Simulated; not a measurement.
# Fe2, PBE: a self-consistent calculation at fixed positions

Program: an electronic-structure code (development build), plane waves with its own PAW datasets. The cell is a known structure type with other elements put in, at an estimated volume. It was generated, and needn't be a real material.

## Input

Lengths are in Å, energies in eV and positions fractional. Keys for the starting density, mixing and convergence are left out.

```yaml
crystal:
  lattice:
    - [2.93972456, 0.0, 0.0]
    - [0.0, 2.93972456, 0.0]
    - [0.0, 0.0, 2.93972456]
  atoms:
    - { symbol: Fe, position: [0.0, 0.0, 0.0], spin: 2.81, spin_axis: [0.0, 0.0, 1.0] }
    - { symbol: Fe, position: [0.5, 0.5, 0.5], spin: 2.81, spin_axis: [0.86603, 0.0, -0.5] }
kpoints:
  mp_grid: { grid: [6, 6, 6], shift: [0.0, 0.0, 0.0] }
magnetization:
  noncollinear: true
  spin_orbit: false
scf:
  occupations: { method: fermi_dirac }
hamiltonian:
  pseudopotentials: { kind: paw }
  xc: pbe
basis:
  ecutwfc: 420
```

## Result

The moments were held by a constraint that the input above leaves out: spin_locking {"lock_directions": true}.

- Free energy: -8960.2765 eV per cell, -4480.1383 eV per atom (its zero depends on the PAW datasets)
- Energy extrapolated to zero smearing: -8960.2108 eV per cell
- Valence electrons: 32
- k-points at the start of the run: 20
- Spin: spinor wavefunctions
- Total spin moment of the cell: about (2.0, 0.0, 1.1) μB

Electrons near each atom are the smooth valence density's integral over a sphere (radii in Å: Fe 1.40). The spheres may overlap, only waves up to 11 Å⁻¹ are summed, and the values aren't ionic charges. The spin moments are the program's own, under a smooth weight round each atom that overlaps its neighbours', so an atom can show some of a neighbour's spin and they needn't add up to the total.

| Atom | Electrons | Spin moment (x, y, z), μB |
|---|---|---|
| Fe 1 | 15.75 | 0.02, 0.00, 2.23 |
| Fe 2 | 15.75 | 1.94, 0.00, -1.10 |

Long-wave Fourier components of the smooth valence density, as its integral over the cell times exp(-iG·r), in electrons:

| h k l | d, Å | Re | Im |
|---|---|---|---|
| 0 1 1 | 2.079 | 17.3 | 0.00 |
| 0 1 -1 | 2.079 | 17.3 | 0.00 |
| 1 0 1 | 2.079 | 17.3 | 0.00 |
| 1 0 -1 | 2.079 | 17.3 | 0.00 |
| 1 1 0 | 2.079 | 17.3 | 0.00 |
| 1 -1 0 | 2.079 | 17.3 | 0.00 |
| 0 0 2 | 1.470 | 11.5 | 0.00 |
| 0 2 0 | 1.470 | 11.5 | 0.00 |
| 2 0 0 | 1.470 | 11.5 | 0.00 |
| 1 1 2 | 1.200 | 7.97 | 0.00 |
| 1 1 -2 | 1.200 | 7.97 | 0.00 |
| 1 -1 2 | 1.200 | 7.97 | 0.00 |
| 1 -1 -2 | 1.200 | 7.97 | 0.00 |
| 1 2 1 | 1.200 | 7.97 | 0.00 |
